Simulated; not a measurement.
# Te8Ba2In4, a composed functional: a self-consistent calculation at fixed positions

Program: an electronic-structure code (development build), plane waves with its own PAW datasets. The cell matches entry 1536658 of the Crystallography Open Database, at 1.012 times its volume per atom.

## Input

Lengths are in Å, energies in eV and positions fractional. Keys for the starting density, mixing and convergence are left out.

```yaml
crystal:
  lattice:
    - [3.38372202, 5.83415928, 0.0]
    - [3.38372202, -5.83415928, 0.0]
    - [0.0, 0.0, -11.68137149]
  atoms:
    - { symbol: Te, position: [0.6628, 0.8064, 0.0] }
    - { symbol: Te, position: [0.3372, 0.1936, 0.0] }
    - { symbol: Te, position: [0.8064, 0.6628, 0.5] }
    - { symbol: Te, position: [0.1936, 0.3372, 0.5] }
    - { symbol: Ba, position: [0.5, 0.5, 0.75] }
    - { symbol: Ba, position: [0.5, 0.5, 0.25] }
    - { symbol: Te, position: [0.5, 0.0, 0.6784] }
    - { symbol: Te, position: [0.0, 0.5, 0.8216] }
    - { symbol: Te, position: [0.5, 0.0, 0.3216] }
    - { symbol: Te, position: [0.0, 0.5, 0.1784] }
    - { symbol: In, position: [0.237, 0.7596, 0.0] }
    - { symbol: In, position: [0.763, 0.2404, 0.0] }
    - { symbol: In, position: [0.7596, 0.237, 0.5] }
    - { symbol: In, position: [0.2404, 0.763, 0.5] }
kpoints:
  mp_grid: { grid: [3, 3, 2], shift: [0.5, 0.5, 0.0] }
magnetization:
  spin_polarized: false
scf:
  occupations: { method: gaussian, width: 0.0212 }
  lower_state_search: "off"
hamiltonian:
  pseudopotentials: { kind: paw }
  xc: { exchange: pbe, correlation: pbe }
basis:
  ecutwfc: 420
```

## Result

- Free energy: -90139.0524 eV per cell, -6438.5037 eV per atom (its zero depends on the PAW datasets)
- Energy extrapolated to zero smearing: -90139.0524 eV per cell
- Valence electrons: 200
- k-points at the start of the run: 8
- Spin: not polarised

Electrons near each atom are the smooth valence density's integral over a sphere (radii in Å: Te 1.40, Ba 1.40, In 1.40). The spheres may overlap, only waves up to 11 Å⁻¹ are summed, and the values aren't ionic charges.

| Atom | Electrons |
|---|---|
| Te 1 | 14.25 |
| Te 2 | 14.25 |
| Te 3 | 14.25 |
| Te 4 | 14.25 |
| Ba 5 | 7.39 |
| Ba 6 | 7.39 |
| Te 7 | 14.25 |
| Te 8 | 14.25 |
| Te 9 | 14.25 |
| Te 10 | 14.25 |
| In 11 | 11.64 |
| In 12 | 11.64 |
| In 13 | 11.64 |
| In 14 | 11.64 |

Long-wave Fourier components of the smooth valence density, as its integral over the cell times exp(-iG·r), in electrons:

| h k l | d, Å | Re | Im |
|---|---|---|---|
| 0 1 0 | 5.854 | -16.0 | 0.00 |
| 1 0 0 | 5.854 | -16.0 | 0.00 |
| 0 0 2 | 5.841 | 50.0 | 0.00 |
| 1 -1 0 | 5.834 | -49.7 | 0.00 |
| 0 1 1 | 5.234 | -0.50 | 0.00 |
| 0 1 -1 | 5.234 | -0.50 | 0.00 |
| 1 0 1 | 5.234 | 0.50 | 0.00 |
| 1 0 -1 | 5.234 | 0.50 | 0.00 |
| 0 1 2 | 4.135 | 9.29 | 0.00 |
| 0 1 -2 | 4.135 | 9.29 | 0.00 |
| 1 0 2 | 4.135 | 9.29 | 0.00 |
| 1 0 -2 | 4.135 | 9.29 | 0.00 |
| 1 -1 2 | 4.128 | 10.6 | 0.00 |
| 1 -1 -2 | 4.128 | 10.6 | 0.00 |

This state isn't known to be the ground state.
